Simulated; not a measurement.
# Y2H2Cl2, r2SCAN: a self-consistent calculation at fixed positions

Program: an electronic-structure code (development build), plane waves with its own PAW datasets. The cell is a known structure type with other elements put in, at an estimated volume. It was generated, and needn't be a real material.

## Input

Lengths are in Å, energies in eV and positions fractional. Keys for the starting density, mixing and convergence are left out.

```yaml
crystal:
  lattice:
    - [0.0, 3.550947, 0.0]
    - [3.294683, -1.775473, 0.0]
    - [0.497178, 0.0, -9.550559]
  atoms:
    - { symbol: "Y", position: [0.147, 0.294, 0.864] }
    - { symbol: "Y", position: [0.853, 0.706, 0.136] }
    - { symbol: H, position: [0.42366, 0.84732, 0.9694] }
    - { symbol: H, position: [0.57634, 0.15268, 0.0306] }
    - { symbol: Cl, position: [0.1707, 0.3414, 0.3324] }
    - { symbol: Cl, position: [0.8293, 0.6586, 0.6676] }
kpoints:
  mp_grid: { grid: [6, 6, 2], shift: [0.0, 0.5, 0.5] }
magnetization:
  spin_polarized: false
scf:
  occupations: { method: fermi_dirac }
  lower_state_search: "off"
hamiltonian:
  pseudopotentials: { kind: paw }
  xc: r2scan
basis:
  ecutwfc: 500
```

## Result

- Free energy: -9925.5461 eV per cell, -1654.2577 eV per atom (its zero depends on the PAW datasets)
- Energy extrapolated to zero smearing: -9925.5068 eV per cell
- Valence electrons: 38
- k-points at the start of the run: 21
- Spin: not polarised

Electrons near each atom are the smooth valence density's integral over a sphere (radii in Å: Y 1.40, H 0.66, Cl 1.28). The spheres may overlap, only waves up to 11 Å⁻¹ are summed, and the values aren't ionic charges.

| Atom | Electrons |
|---|---|
| Y 1 | 8.93 |
| Y 2 | 8.93 |
| H 3 | 0.69 |
| H 4 | 0.69 |
| Cl 5 | 6.23 |
| Cl 6 | 6.23 |

Long-wave Fourier components of the smooth valence density, as its integral over the cell times exp(-iG·r), in electrons:

| h k l | d, Å | Re | Im |
|---|---|---|---|
| 0 0 1 | 9.551 | 8.50 | 0.00 |
| 0 0 2 | 4.775 | -5.78 | 0.00 |
| 0 1 0 | 3.290 | -6.85 | 0.00 |
| 0 0 3 | 3.183 | -0.42 | 0.00 |
| 0 1 1 | 3.162 | 2.85 | 0.00 |
| 1 0 0 | 3.125 | 8.98 | 0.00 |
| 1 -1 0 | 3.125 | 8.98 | 0.00 |
| 0 1 -1 | 3.062 | -1.57 | 0.00 |
| 1 -1 -1 | 2.992 | 2.42 | 0.00 |
| 1 0 1 | 2.992 | 2.42 | 0.00 |
| 1 0 -1 | 2.949 | 0.34 | 0.00 |
| 1 -1 1 | 2.949 | 0.34 | 0.00 |
| 0 1 2 | 2.778 | 15.8 | 0.00 |
| 0 1 -2 | 2.646 | -9.60 | 0.00 |

This state isn't known to be the ground state.
